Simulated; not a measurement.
# K2F5SiRhNa, r2SCAN: a self-consistent calculation at fixed positions

Program: an electronic-structure code (development build), plane waves with its own PAW datasets. The cell is a crystal's, with a point defect. It was generated, and needn't be a real material.

## Input

Lengths are in Å, energies in eV and positions fractional. Keys for the starting density, mixing and convergence are left out.

```yaml
crystal:
  lattice:
    - [0.001251, 4.205211, 4.205408]
    - [4.197513, 0.003705, 4.202954]
    - [4.200838, 4.206082, 0.00038]
  atoms:
    - { symbol: K, position: [0.240228, 0.251466, 0.249654] }
    - { symbol: K, position: [0.746648, 0.731857, 0.76202] }
    - { symbol: F, position: [0.764509, 0.249083, 0.238042] }
    - { symbol: Si, position: [0.228114, 0.754651, 0.27641] }
    - { symbol: F, position: [0.249508, 0.766411, 0.761094] }
    - { symbol: F, position: [0.741072, 0.236802, 0.763324] }
    - { symbol: F, position: [0.238332, 0.254175, 0.760021] }
    - { symbol: F, position: [0.734786, 0.742484, 0.283575] }
    - { symbol: Rh, position: [0.987283, 0.004658, 0.008734] }
    - { symbol: Na, position: [0.503887, 0.485234, 0.516754] }
kpoints:
  mp_grid: { grid: [4, 4, 4], shift: [0.0, 0.5, 0.5] }
magnetization:
  spin_polarized: false
scf:
  occupations: { method: fermi_dirac }
  lower_state_search: "off"
hamiltonian:
  pseudopotentials: { kind: paw }
  xc: r2scan
total_charge: -1
basis:
  ecutwfc: 500
```

## Result

- Free energy: -15671.7353 eV per cell, -1567.1735 eV per atom (its zero depends on the PAW datasets)
- Energy extrapolated to zero smearing: -15671.6399 eV per cell
- Valence electrons: 84
- k-points at the start of the run: 32
- Spin: not polarised

Electrons near each atom are the smooth valence density's integral over a sphere (radii in Å: K 1.40, F 0.96, Si 1.40, Rh 1.40, Na 1.40). The spheres may overlap, only waves up to 11 Å⁻¹ are summed, and the values aren't ionic charges.

| Atom | Electrons |
|---|---|
| K 1 | 7.90 |
| K 2 | 7.90 |
| F 3 | 6.77 |
| Si 4 | 3.71 |
| F 5 | 6.75 |
| F 6 | 6.79 |
| F 7 | 6.74 |
| F 8 | 6.73 |
| Rh 9 | 16.64 |
| Na 10 | 9.13 |

Long-wave Fourier components of the smooth valence density, as its integral over the cell times exp(-iG·r), in electrons:

| h k l | d, Å | Re | Im |
|---|---|---|---|
| 1 1 1 | 4.854 | 7.05 | 3.99 |
| 0 0 1 | 4.854 | 6.81 | 4.03 |
| 1 0 0 | 4.852 | 6.83 | 5.14 |
| 0 1 0 | 4.848 | 6.16 | -5.01 |
| 1 1 0 | 4.204 | 16.4 | -1.27 |
| 1 0 1 | 4.204 | 24.2 | -1.74 |
| 0 1 1 | 4.199 | 16.3 | -2.84 |
| 2 1 1 | 2.974 | 20.4 | -1.42 |
| 1 1 2 | 2.972 | 20.5 | -2.14 |
| 0 1 -1 | 2.972 | 20.6 | -0.65 |
| 1 0 -1 | 2.971 | 12.0 | 1.95 |
| 1 2 1 | 2.970 | 11.9 | 3.64 |
| 1 -1 0 | 2.969 | 20.5 | 0.84 |
| 2 1 2 | 2.536 | 5.54 | -3.53 |

This state isn't known to be the ground state.
